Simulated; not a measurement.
# Bi2Rb2Te, PBEsol: a self-consistent calculation at fixed positions

Program: an electronic-structure code (development build), plane waves with its own PAW datasets. The cell is a known structure type with other elements put in, at an estimated volume. It was generated, and needn't be a real material.

## Input

Lengths are in Å, energies in eV and positions fractional. Keys for the starting density, mixing and convergence are left out.

```yaml
crystal:
  lattice:
    - [4.548195, 0.0, 0.0]
    - [-2.274098, 3.938859, 0.0]
    - [-2.274098, 1.312953, 10.560261]
  atoms:
    - { symbol: Bi, position: [0.39806, 0.60194, 0.19418] }
    - { symbol: Bi, position: [0.60194, 0.39806, 0.80582] }
    - { symbol: Rb, position: [0.2116, 0.7884, 0.6348] }
    - { symbol: Rb, position: [0.7884, 0.2116, 0.3652] }
    - { symbol: Te, position: [0.0, 0.0, 0.0] }
kpoints:
  mp_grid: { grid: [5, 5, 2], shift: [0.0, 0.0, 0.5] }
magnetization:
  spin_polarized: false
scf:
  occupations: { method: fermi_dirac }
  lower_state_search: "off"
hamiltonian:
  pseudopotentials: { kind: paw }
  xc: pbesol
basis:
  ecutwfc: 420
```

## Result

- Free energy: -37818.2195 eV per cell, -7563.6439 eV per atom (its zero depends on the PAW datasets)
- Energy extrapolated to zero smearing: -37818.1706 eV per cell
- Valence electrons: 64
- k-points at the start of the run: 15
- Spin: not polarised

Electrons near each atom are the smooth valence density's integral over a sphere (radii in Å: Bi 1.40, Rb 1.40, Te 1.40). The spheres may overlap, only waves up to 11 Å⁻¹ are summed, and the values aren't ionic charges.

| Atom | Electrons |
|---|---|
| Bi 1 | 12.86 |
| Bi 2 | 12.86 |
| Rb 3 | 7.54 |
| Rb 4 | 7.54 |
| Te 5 | 13.85 |

Long-wave Fourier components of the smooth valence density, as its integral over the cell times exp(-iG·r), in electrons:

| h k l | d, Å | Re | Im |
|---|---|---|---|
| 0 0 1 | 10.560 | 14.0 | 0.00 |
| 0 0 2 | 5.280 | -6.95 | 0.00 |
| 0 1 0 | 3.909 | -2.23 | 0.00 |
| 1 0 0 | 3.909 | -2.23 | 0.00 |
| 1 -1 -1 | 3.909 | -2.23 | 0.00 |
| 1 0 -1 | 3.822 | 7.43 | 0.00 |
| 0 1 1 | 3.822 | 7.43 | 0.00 |
| 1 -1 0 | 3.822 | 7.43 | 0.00 |
| 0 1 -1 | 3.527 | 0.82 | 0.00 |
| 1 0 1 | 3.527 | 0.82 | 0.00 |
| 1 -1 -2 | 3.527 | 0.83 | 0.00 |
| 0 0 3 | 3.520 | 2.86 | 0.00 |
| 1 0 -2 | 3.345 | 36.5 | 0.00 |
| 0 1 2 | 3.345 | 36.5 | 0.00 |

This state isn't known to be the ground state.
